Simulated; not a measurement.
# Zn2Co4O8, r2SCAN: a self-consistent calculation at fixed positions

Program: an electronic-structure code (development build), plane waves with its own PAW datasets. The cell is a known structure type with other elements put in, at an estimated volume. It was generated, and needn't be a real material.

## Input

Lengths are in Å, energies in eV and positions fractional. Keys for the starting density, mixing and convergence are left out.

```yaml
crystal:
  lattice:
    - [0.0, 4.164687, 4.164687]
    - [4.164687, 0.0, 4.164687]
    - [4.164687, 4.164687, 0.0]
  atoms:
    - { symbol: Zn, position: [0.0, 0.0, 0.0] }
    - { symbol: Zn, position: [0.25, 0.25, 0.25] }
    - { symbol: Co, position: [0.625, 0.625, 0.625] }
    - { symbol: Co, position: [0.125, 0.625, 0.625] }
    - { symbol: Co, position: [0.625, 0.625, 0.125] }
    - { symbol: Co, position: [0.625, 0.125, 0.625] }
    - { symbol: O, position: [0.38, 0.38, 0.38] }
    - { symbol: O, position: [0.39, 0.87, 0.87] }
    - { symbol: O, position: [0.38, 0.38, 0.86] }
    - { symbol: O, position: [0.87, 0.39, 0.87] }
    - { symbol: O, position: [0.86, 0.38, 0.38] }
    - { symbol: O, position: [0.87, 0.87, 0.87] }
    - { symbol: O, position: [0.38, 0.86, 0.38] }
    - { symbol: O, position: [0.87, 0.87, 0.39] }
kpoints:
  mp_grid: { grid: [4, 4, 4], shift: [0.0, 0.0, 0.0] }
magnetization:
  spin_polarized: false
scf:
  occupations: { method: fermi_dirac }
  lower_state_search: "off"
hamiltonian:
  pseudopotentials: { kind: paw }
  xc: r2scan
basis:
  ecutwfc: 500
```

## Result

- Free energy: -31723.3643 eV per cell, -2265.9546 eV per atom (its zero depends on the PAW datasets)
- Energy extrapolated to zero smearing: -31723.3635 eV per cell
- Valence electrons: 140
- k-points at the start of the run: 8
- Spin: not polarised

Electrons near each atom are the smooth valence density's integral over a sphere (radii in Å: Zn 1.40, Co 1.39, O 0.95). The spheres may overlap, only waves up to 11 Å⁻¹ are summed, and the values aren't ionic charges.

| Atom | Electrons |
|---|---|
| Zn 1 | 12.27 |
| Zn 2 | 12.27 |
| Co 3 | 16.82 |
| Co 4 | 16.82 |
| Co 5 | 16.82 |
| Co 6 | 16.82 |
| O 7 | 5.67 |
| O 8 | 5.67 |
| O 9 | 5.67 |
| O 10 | 5.67 |
| O 11 | 5.67 |
| O 12 | 5.67 |
| O 13 | 5.67 |
| O 14 | 5.67 |

Long-wave Fourier components of the smooth valence density, as its integral over the cell times exp(-iG·r), in electrons:

| h k l | d, Å | Re | Im |
|---|---|---|---|
| 0 0 1 | 4.809 | -12.2 | 12.2 |
| 0 1 0 | 4.809 | -12.2 | 12.2 |
| 1 0 0 | 4.809 | -12.2 | 12.2 |
| 1 1 1 | 4.809 | -12.2 | -12.2 |
| 0 1 -1 | 2.945 | 16.7 | 0.00 |
| 1 0 -1 | 2.945 | 16.7 | 0.00 |
| 1 1 2 | 2.945 | 16.7 | 0.00 |
| 1 2 1 | 2.945 | 16.7 | 0.00 |
| 1 -1 0 | 2.945 | 16.7 | 0.00 |
| 2 1 1 | 2.945 | 16.7 | 0.00 |
| 0 1 2 | 2.511 | 23.2 | 23.2 |
| 0 2 1 | 2.511 | 23.2 | 23.2 |
| 1 0 2 | 2.511 | 23.2 | 23.2 |
| 1 1 -1 | 2.511 | 23.2 | -23.2 |

This state isn't known to be the ground state.
